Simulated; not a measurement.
# Cr4O6, a composed functional: a self-consistent calculation at fixed positions

Program: an electronic-structure code (development build), plane waves with its own PAW datasets. The cell is strained, with displaced atoms. It was generated, and needn't be a real material.

## Input

Lengths are in Å, energies in eV and positions fractional. Keys for the starting density, mixing and convergence are left out.

```yaml
crystal:
  lattice:
    - [4.88590617, 0.13791443, -0.03184588]
    - [2.91540985, 4.44609073, 0.1265084]
    - [2.81932432, 1.80570852, 4.02194109]
  atoms:
    - { symbol: Cr, position: [0.11608946, 0.09567713, 0.08457388], spin: 3.0 }
    - { symbol: Cr, position: [0.41050183, 0.39082762, 0.40000817], spin: -3.0 }
    - { symbol: Cr, position: [0.89314269, 0.91641737, 0.8847222], spin: 3.0 }
    - { symbol: Cr, position: [0.60723366, 0.58971517, 0.59662365], spin: -3.0 }
    - { symbol: O, position: [0.71852466, 0.7770506, 0.26138695] }
    - { symbol: O, position: [0.27113175, 0.70244884, 0.79676574] }
    - { symbol: O, position: [0.79915873, 0.23461852, 0.70573816] }
    - { symbol: O, position: [0.30015811, 0.19763034, 0.74442521] }
    - { symbol: O, position: [0.72480543, 0.33163662, 0.18522745] }
    - { symbol: O, position: [0.2058305, 0.75073354, 0.28437893] }
kpoints:
  mp_grid: { grid: [5, 5, 5], shift: [0.0, 0.0, 0.5] }
magnetization:
  spin_polarized: true
scf:
  occupations: { method: cold, width: 0.0432 }
hamiltonian:
  pseudopotentials: { kind: paw }
  xc: { exchange: rpw86, correlation: lda }
basis:
  ecutwfc: 420
```

## Result

- Free energy: -17143.1623 eV per cell, -1714.3162 eV per atom (its zero depends on the PAW datasets)
- Energy extrapolated to zero smearing: -17143.1622 eV per cell
- Valence electrons: 92
- k-points at the start of the run: 63
- Spin: collinear, with every site's spin moment under 0.01 μB

Electrons near each atom are the smooth valence density's integral over a sphere (radii in Å: Cr 1.40, O 0.95). The spheres may overlap, only waves up to 11 Å⁻¹ are summed, and the values aren't ionic charges.

| Atom | Electrons |
|---|---|
| Cr 1 | 19.38 |
| Cr 2 | 20.49 |
| Cr 3 | 19.75 |
| Cr 4 | 20.39 |
| O 5 | 6.83 |
| O 6 | 6.78 |
| O 7 | 7.46 |
| O 8 | 7.05 |
| O 9 | 6.94 |
| O 10 | 6.88 |

Long-wave Fourier components of the smooth valence density, as its integral over the cell times exp(-iG·r), in electrons:

| h k l | d, Å | Re | Im |
|---|---|---|---|
| 1 1 1 | 4.322 | 0.72 | -0.14 |
| 0 0 1 | 3.980 | 0.25 | 1.62 |
| 0 1 0 | 3.954 | -0.20 | -1.06 |
| 1 0 0 | 3.821 | -2.14 | 0.54 |
| 0 1 1 | 3.694 | 23.7 | 2.74 |
| 1 1 0 | 3.446 | 21.8 | -1.17 |
| 1 0 1 | 3.304 | 19.5 | -0.23 |
| 1 2 1 | 2.641 | -34.4 | 0.42 |
| 1 1 2 | 2.590 | -34.2 | -3.07 |
| 2 1 1 | 2.420 | -33.8 | 0.43 |
| 1 0 -1 | 2.414 | 24.2 | -2.80 |
| 1 -1 0 | 2.353 | 24.8 | -2.96 |
| 0 1 -1 | 2.351 | 22.6 | -3.06 |
| 1 2 2 | 2.324 | 0.12 | -0.14 |

This state isn't known to be the ground state.
